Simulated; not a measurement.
# AuIr2, a composed functional: a self-consistent calculation at fixed positions

Program: an electronic-structure code (development build), plane waves with its own PAW datasets. The cell is a known structure type with other elements put in, at an estimated volume. It was generated, and needn't be a real material.

## Input

Lengths are in Å, energies in eV and positions fractional. Keys for the starting density, mixing and convergence are left out.

```yaml
crystal:
  lattice:
    - [2.93274463, 1.79783058, 0.0]
    - [2.93274463, -1.79783058, 0.0]
    - [-0.00288858, 0.0, -4.13578528]
  atoms:
    - { symbol: Au, position: [0.0, 0.0, 0.0], spin: 0.0 }
    - { symbol: Ir, position: [0.6879, 0.6879, 0.7111], spin: 1.0 }
    - { symbol: Ir, position: [0.3121, 0.3121, 0.2889], spin: 1.0 }
kpoints:
  mp_grid: { grid: [6, 6, 4], shift: [0, 0, 0] }
magnetization:
  spin_polarized: true
scf:
  occupations: { method: fermi_dirac }
hamiltonian:
  pseudopotentials: { kind: paw }
  xc:
    exchange: pbe
    correlation: pbe
    exx: { coeff: 0.202, omega: 0.148 }
basis:
  ecutwfc: 420
```

## Result

- Free energy: -37016.9002 eV per cell, -12338.9667 eV per atom (its zero depends on the PAW datasets)
- Energy extrapolated to zero smearing: -37016.8606 eV per cell
- Valence electrons: 53
- k-points at the start of the run: 47
- Spin: collinear, with every site's spin moment under 0.01 μB

Electrons near each atom are the smooth valence density's integral over a sphere (radii in Å: Au 1.40, Ir 1.40). The spheres may overlap, only waves up to 11 Å⁻¹ are summed, and the values aren't ionic charges.

| Atom | Electrons |
|---|---|
| Au 1 | 19.28 |
| Ir 2 | 16.62 |
| Ir 3 | 16.62 |

Long-wave Fourier components of the smooth valence density, as its integral over the cell times exp(-iG·r), in electrons:

| h k l | d, Å | Re | Im |
|---|---|---|---|
| 0 0 1 | 4.136 | 8.29 | 0.00 |
| 0 1 0 | 3.066 | 4.14 | 0.00 |
| 1 0 0 | 3.066 | 4.14 | 0.00 |
| 1 1 0 | 2.933 | -2.48 | 0.00 |
| 0 1 -1 | 2.463 | 25.1 | 0.00 |
| 1 0 -1 | 2.463 | 25.1 | 0.00 |
| 0 1 1 | 2.462 | -3.33 | 0.00 |
| 1 0 1 | 2.462 | -3.33 | 0.00 |
| 1 1 -1 | 2.393 | 1.39 | 0.00 |
| 1 1 1 | 2.392 | 22.2 | 0.00 |
| 0 0 2 | 2.068 | -3.34 | 0.00 |
| 1 -1 0 | 1.798 | 15.0 | 0.00 |
| 2 1 0 | 1.718 | 12.9 | 0.00 |
| 1 2 0 | 1.718 | 12.9 | 0.00 |

This state isn't known to be the ground state.
